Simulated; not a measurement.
# Sn2Ba2Zn2, a composed functional: a self-consistent calculation at fixed positions

Program: an electronic-structure code (development build), plane waves with its own PAW datasets. The cell is strained, with displaced atoms. It was generated, and needn't be a real material.

## Input

Lengths are in Å, energies in eV and positions fractional. Keys for the starting density, mixing and convergence are left out.

```yaml
crystal:
  lattice:
    - [2.437419, 4.071984, -0.101555]
    - [-2.283853, 3.983323, -0.027643]
    - [-0.154825, -0.156249, 9.98815]
  atoms:
    - { symbol: Sn, position: [0.327029, 0.309581, 0.249834] }
    - { symbol: Sn, position: [0.664649, 0.696246, 0.752339] }
    - { symbol: Ba, position: [0.017493, 0.010138, 0.003195] }
    - { symbol: Ba, position: [0.990499, 0.013137, 0.499826] }
    - { symbol: Zn, position: [0.301036, 0.363604, 0.756006] }
    - { symbol: Zn, position: [0.660407, 0.655025, 0.253572] }
kpoints:
  mp_grid: { grid: [3, 3, 1], shift: [0, 0, 0] }
magnetization:
  spin_polarized: false
scf:
  occupations: { method: cold, width: 0.2058 }
hamiltonian:
  pseudopotentials: { kind: paw }
  xc: { preset: r2scan0, exx: 0.278 }
basis:
  ecutwfc: 500
```

## Result

The hybrid ran on the mesh above. Its free energy and density were then corrected to a 4×5×2 mesh, by adding the change that an r2SCAN run showed between the two meshes.

- Free energy: -30658.3155 eV per cell, -5109.7193 eV per atom (its zero depends on the PAW datasets)
- Valence electrons: 72
- k-points at the start of the run: 5
- Spin: not polarised

Electrons near each atom are the smooth valence density's integral over a sphere (radii in Å: Sn 1.40, Ba 1.40, Zn 1.40). The spheres may overlap, only waves up to 11 Å⁻¹ are summed, and the values aren't ionic charges.

| Atom | Electrons |
|---|---|
| Sn 1 | 12.39 |
| Sn 2 | 12.37 |
| Ba 3 | 7.34 |
| Ba 4 | 7.33 |
| Zn 5 | 11.18 |
| Zn 6 | 11.19 |

Long-wave Fourier components of the smooth valence density, as the integral over the cell of the density times exp(-iG·r), in electrons:

| h k l | d, Å | Re | Im |
|---|---|---|---|
| 0 0 1 | 9.981 | 0.39 | -0.20 |
| 0 0 2 | 4.990 | -30.7 | 1.32 |
| 1 0 0 | 4.137 | -7.78 | -1.55 |
| 1 1 0 | 4.024 | -11.7 | -1.67 |
| 0 1 0 | 4.005 | -8.50 | 0.05 |
| 1 0 -1 | 3.880 | 0.28 | -2.78 |
| 1 1 -1 | 3.773 | 1.52 | 0.70 |
| 1 0 1 | 3.766 | -0.29 | 0.30 |
| 0 1 1 | 3.731 | -3.60 | -0.86 |
| 0 1 -1 | 3.704 | 3.21 | 0.40 |
| 1 1 1 | 3.693 | -2.14 | -1.32 |
| 0 0 3 | 3.327 | -0.82 | -0.20 |
| 1 0 -2 | 3.253 | 23.7 | 1.63 |
| 1 1 -2 | 3.181 | 26.6 | 0.64 |

This state isn't known to be the ground state.
